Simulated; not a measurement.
# S8Yb4Cd2, r2SCAN: a self-consistent calculation at fixed positions

Program: an electronic-structure code (development build), plane waves with its own PAW datasets. The cell is strained, with displaced atoms. It was generated, and needn't be a real material.

## Input

Lengths are in Å, energies in eV and positions fractional. Keys for the starting density, mixing and convergence are left out.

```yaml
crystal:
  lattice:
    - [-0.011973, 5.520116, 5.33876]
    - [5.367486, 0.009137, 5.317651]
    - [5.35285, 5.484369, 0.023773]
  atoms:
    - { symbol: S, position: [0.37154, 0.38227, 0.372471] }
    - { symbol: S, position: [0.392051, 0.871319, 0.868439] }
    - { symbol: S, position: [0.378228, 0.367142, 0.874111] }
    - { symbol: S, position: [0.865544, 0.377211, 0.88106] }
    - { symbol: S, position: [0.885167, 0.370251, 0.379722] }
    - { symbol: S, position: [0.86936, 0.877533, 0.870348] }
    - { symbol: S, position: [0.379905, 0.865758, 0.375865] }
    - { symbol: S, position: [0.868823, 0.873584, 0.376652] }
    - { symbol: Yb, position: [0.630406, 0.621195, 0.623745] }
    - { symbol: Yb, position: [0.1235, 0.626759, 0.633723] }
    - { symbol: Yb, position: [0.620757, 0.630826, 0.121208] }
    - { symbol: Yb, position: [0.62021, 0.114761, 0.634683] }
    - { symbol: Cd, position: [0.006074, 0.000195, 0.000599] }
    - { symbol: Cd, position: [0.248262, 0.259214, 0.248273] }
kpoints:
  mp_grid: { grid: [3, 3, 3], shift: [0.5, 0.0, 0.0] }
magnetization:
  spin_polarized: false
scf:
  occupations: { method: methfessel_paxton, width: 0.1663 }
  lower_state_search: standard
hamiltonian:
  pseudopotentials: { kind: paw }
  xc: r2scan
basis:
  ecutwfc: 500
```

## Result

- Free energy: -79027.2319 eV per cell, -5644.8023 eV per atom (its zero depends on the PAW datasets)
- Energy extrapolated to zero smearing: -79027.2609 eV per cell
- Valence electrons: 184
- k-points at the start of the run: 14
- Spin: not polarised

Electrons near each atom are the smooth valence density's integral over a sphere (radii in Å: S 1.32, Yb 1.40, Cd 1.40). The spheres may overlap, only waves up to 11 Å⁻¹ are summed, and the values aren't ionic charges.

| Atom | Electrons |
|---|---|
| S 1 | 5.49 |
| S 2 | 5.54 |
| S 3 | 5.51 |
| S 4 | 5.49 |
| S 5 | 5.48 |
| S 6 | 5.49 |
| S 7 | 5.46 |
| S 8 | 5.49 |
| Yb 9 | 22.08 |
| Yb 10 | 22.05 |
| Yb 11 | 22.09 |
| Yb 12 | 22.10 |
| Cd 13 | 19.00 |
| Cd 14 | 19.13 |

Long-wave Fourier components of the smooth valence density, as its integral over the cell times exp(-iG·r), in electrons:

| h k l | d, Å | Re | Im |
|---|---|---|---|
| 1 0 0 | 6.252 | -13.2 | 12.3 |
| 1 1 1 | 6.234 | -12.0 | -13.2 |
| 0 1 0 | 6.220 | -12.3 | 14.0 |
| 0 0 1 | 6.198 | -10.4 | 14.5 |
| 1 0 1 | 5.497 | -2.45 | -1.12 |
| 0 1 1 | 5.366 | -0.47 | 0.79 |
| 1 1 0 | 5.316 | -2.90 | 0.05 |
| 1 -1 0 | 3.849 | 30.6 | 2.07 |
| 2 1 1 | 3.838 | 30.6 | 3.08 |
| 1 1 2 | 3.831 | 30.4 | -5.48 |
| 0 1 -1 | 3.806 | 30.6 | -1.92 |
| 1 2 1 | 3.778 | 30.4 | -5.91 |
| 1 0 -1 | 3.776 | 30.4 | 0.06 |
| 2 0 1 | 3.309 | 40.2 | 35.3 |

This state isn't known to be the ground state.
